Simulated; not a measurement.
# F6Cs2Cu, HSE06: a self-consistent calculation at fixed positions

Program: an electronic-structure code (development build), plane waves with its own PAW datasets. The cell is strained, with displaced atoms. It was generated, and needn't be a real material.

## Input

Lengths are in Å, energies in eV and positions fractional. Keys for the starting density, mixing and convergence are left out.

```yaml
crystal:
  lattice:
    - [-3.140287, 3.158034, 4.424055]
    - [3.16238, -3.136648, 4.424556]
    - [3.139321, 3.135682, -4.408923]
  atoms:
    - { symbol: F, position: [0.242486, 0.229213, 0.049863] }
    - { symbol: F, position: [0.753976, 0.785162, 0.937379] }
    - { symbol: F, position: [0.272713, 0.273949, 0.47201] }
    - { symbol: F, position: [0.230153, 0.810666, 0.043417] }
    - { symbol: F, position: [0.798935, 0.806363, 0.591583] }
    - { symbol: F, position: [0.83002, 0.162849, 0.990938] }
    - { symbol: Cs, position: [0.730595, 0.22461, 0.489689] }
    - { symbol: Cs, position: [0.306933, 0.754605, 0.56988] }
    - { symbol: Cu, position: [0.985371, 0.97073, 0.993602] }
kpoints:
  mp_grid: { grid: [2, 2, 3], shift: [0, 0, 0] }
magnetization:
  spin_polarized: false
scf:
  occupations: { method: gaussian, width: 0.0748 }
hamiltonian:
  pseudopotentials: { kind: paw }
  xc: hse06
basis:
  ecutwfc: 420
```

## Result

The hybrid ran on the mesh above. Its free energy and density were then corrected to a 4×4×4 mesh, by adding the change that a PBE run showed between the two meshes.

- Free energy: -22821.6304 eV per cell, -2535.7367 eV per atom (its zero depends on the PAW datasets)
- Valence electrons: 79
- k-points at the start of the run: 8
- Spin: not polarised

Electrons near each atom are the smooth valence density's integral over a sphere (radii in Å: F 0.96, Cs 1.40, Cu 1.40). The spheres may overlap, only waves up to 11 Å⁻¹ are summed, and the values aren't ionic charges.

| Atom | Electrons |
|---|---|
| F 1 | 6.63 |
| F 2 | 6.84 |
| F 3 | 6.63 |
| F 4 | 6.70 |
| F 5 | 6.71 |
| F 6 | 6.88 |
| Cs 7 | 6.71 |
| Cs 8 | 6.73 |
| Cu 9 | 21.50 |

Long-wave Fourier components of the smooth valence density, as its integral over the cell times exp(-iG·r), in electrons:

| h k l | d, Å | Re | Im |
|---|---|---|---|
| 0 1 0 | 5.145 | 26.9 | 3.14 |
| 1 0 0 | 5.140 | 19.3 | 0.65 |
| 1 0 -1 | 5.121 | 31.2 | 0.03 |
| 0 1 -1 | 5.117 | 32.2 | 2.84 |
| 1 -1 0 | 4.454 | 22.5 | 3.86 |
| 0 0 1 | 4.452 | 18.8 | 4.03 |
| 1 1 -1 | 4.424 | 19.3 | -0.22 |
| 1 -1 -1 | 3.151 | 15.2 | -2.98 |
| 1 1 0 | 3.149 | 10.3 | 7.93 |
| 1 -1 1 | 3.147 | 11.0 | 3.23 |
| 0 2 -1 | 3.139 | 14.3 | 2.27 |
| 2 0 -1 | 3.139 | 13.5 | 1.29 |
| 1 1 -2 | 3.127 | 15.0 | 7.55 |
| 0 1 1 | 2.689 | 11.5 | 5.20 |

This state isn't known to be the ground state.
